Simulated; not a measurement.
# PbMg2Sb2, PBE: a self-consistent calculation at fixed positions

Program: an electronic-structure code (development build), plane waves with its own PAW datasets. The cell is a known structure type with other elements put in, at an estimated volume. It was generated, and needn't be a real material.

## Input

Lengths are in Å, energies in eV and positions fractional. Keys for the starting density, mixing and convergence are left out.

```yaml
crystal:
  lattice:
    - [-2.171099, 3.475405, 4.475468]
    - [4.342199, 0.0, 0.0]
    - [2.171099, 3.475405, -4.475468]
  atoms:
    - { symbol: Pb, position: [0.0, 0.0, 0.0] }
    - { symbol: Mg, position: [0.72021, 0.22021, 0.27979] }
    - { symbol: Mg, position: [0.27979, 0.77979, 0.72021] }
    - { symbol: Sb, position: [0.7016, 0.5, 0.7016] }
    - { symbol: Sb, position: [0.2984, 0.5, 0.2984] }
kpoints:
  mp_grid: { grid: [4, 5, 4], shift: [0.5, 0.5, 0.5] }
magnetization:
  spin_polarized: false
scf:
  occupations: { method: fermi_dirac }
  lower_state_search: "off"
hamiltonian:
  pseudopotentials: { kind: paw }
  xc: pbe
basis:
  ecutwfc: 420
```

## Result

- Free energy: -28722.5488 eV per cell, -5744.5098 eV per atom (its zero depends on the PAW datasets)
- Energy extrapolated to zero smearing: -28722.5079 eV per cell
- Valence electrons: 64
- k-points at the start of the run: 26
- Spin: not polarised

Electrons near each atom are the smooth valence density's integral over a sphere (radii in Å: Pb 1.40, Mg 1.40, Sb 1.40). The spheres may overlap, only waves up to 11 Å⁻¹ are summed, and the values aren't ionic charges.

| Atom | Electrons |
|---|---|
| Pb 1 | 12.10 |
| Mg 2 | 8.71 |
| Mg 3 | 8.71 |
| Sb 4 | 13.16 |
| Sb 5 | 13.16 |

Long-wave Fourier components of the smooth valence density, as its integral over the cell times exp(-iG·r), in electrons:

| h k l | d, Å | Re | Im |
|---|---|---|---|
| 0 0 1 | 5.490 | 0.60 | 0.00 |
| 1 0 0 | 5.490 | 0.60 | 0.00 |
| 1 0 -1 | 4.476 | 18.0 | 0.00 |
| 0 1 0 | 3.907 | -9.08 | 0.00 |
| 1 -1 -1 | 3.907 | -9.08 | 0.00 |
| 0 1 1 | 3.683 | -0.05 | 0.00 |
| 1 -1 0 | 3.683 | -0.05 | 0.00 |
| 1 0 1 | 3.475 | 7.13 | 0.00 |
| 1 -1 -2 | 2.844 | 24.8 | 0.00 |
| 2 -1 -1 | 2.844 | 24.8 | 0.00 |
| 0 1 -1 | 2.844 | 24.8 | 0.00 |
| 1 1 0 | 2.844 | 24.8 | 0.00 |
| 0 0 2 | 2.745 | -19.3 | 0.00 |
| 2 0 0 | 2.745 | -19.3 | 0.00 |

This state isn't known to be the ground state.
